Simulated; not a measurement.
# Cu2F3, a composed functional: a self-consistent calculation at fixed positions

Program: an electronic-structure code (development build), plane waves with its own PAW datasets. The cell is a crystal's, with a point defect. It was generated, and needn't be a real material.

## Input

Lengths are in Å, energies in eV and positions fractional. Keys for the starting density, mixing and convergence are left out.

```yaml
crystal:
  lattice:
    - [4.461759, 0.00058, -0.001448]
    - [0.000574, 4.416355, 0.000528]
    - [-0.375887, 0.000335, 3.213298]
  atoms:
    - { symbol: Cu, position: [0.015999, 0.001642, 0.984959], spin: 1.0 }
    - { symbol: Cu, position: [0.479967, 0.533574, 0.480359], spin: -1.0 }
    - { symbol: F, position: [0.276466, 0.296136, 0.045563] }
    - { symbol: F, position: [0.184167, 0.828094, 0.487469] }
    - { symbol: F, position: [0.689719, 0.702501, 0.930225] }
kpoints:
  mp_grid: { grid: [4, 4, 6], shift: [0, 0, 0] }
magnetization:
  spin_polarized: true
scf:
  occupations: { method: fermi_dirac }
hamiltonian:
  pseudopotentials: { kind: paw }
  xc:
    exchange: pbe
    correlation: pbe
    exx: { coeff: 0.291, omega: 0.131 }
basis:
  ecutwfc: 420
```

## Result

- Free energy: -15670.3447 eV per cell, -3134.0689 eV per atom (its zero depends on the PAW datasets)
- Energy extrapolated to zero smearing: -15670.3401 eV per cell
- Valence electrons: 59
- k-points at the start of the run: 52
- Spin: collinear
- Total spin moment of the cell: about -1.0 μB

Electrons near each atom are the smooth valence density's integral over a sphere (radii in Å: Cu 1.40, F 0.96). The spheres may overlap, only waves up to 11 Å⁻¹ are summed, and the values aren't ionic charges. The spin moments are the program's own, from other spheres that don't overlap.

| Atom | Electrons | Spin moment, μB |
|---|---|---|
| Cu 1 | 19.27 | -0.55 |
| Cu 2 | 19.16 | -0.41 |
| F 3 | 6.83 | -0.06 |
| F 4 | 6.84 | -0.06 |
| F 5 | 6.80 | -0.05 |

Long-wave Fourier components of the smooth valence density, as its integral over the cell times exp(-iG·r), in electrons:

| h k l | d, Å | Re | Im |
|---|---|---|---|
| 1 0 0 | 4.431 | -0.85 | -9.88 |
| 0 1 0 | 4.416 | -0.38 | 8.84 |
| 0 0 1 | 3.213 | 4.90 | -0.06 |
| 1 1 0 | 3.129 | 25.5 | -4.38 |
| 1 -1 0 | 3.128 | 36.3 | 0.25 |
| 1 0 -1 | 2.759 | 26.9 | 2.35 |
| 0 1 1 | 2.599 | 18.9 | -5.21 |
| 0 1 -1 | 2.598 | 24.2 | -10.2 |
| 1 0 1 | 2.468 | 18.1 | 6.44 |
| 1 -1 -1 | 2.340 | 11.8 | -1.36 |
| 1 1 -1 | 2.340 | -13.7 | 0.43 |
| 2 0 0 | 2.216 | 13.7 | -4.26 |
| 0 2 0 | 2.208 | 13.8 | -1.71 |
| 1 1 1 | 2.155 | -9.54 | -1.64 |

This state isn't known to be the ground state.
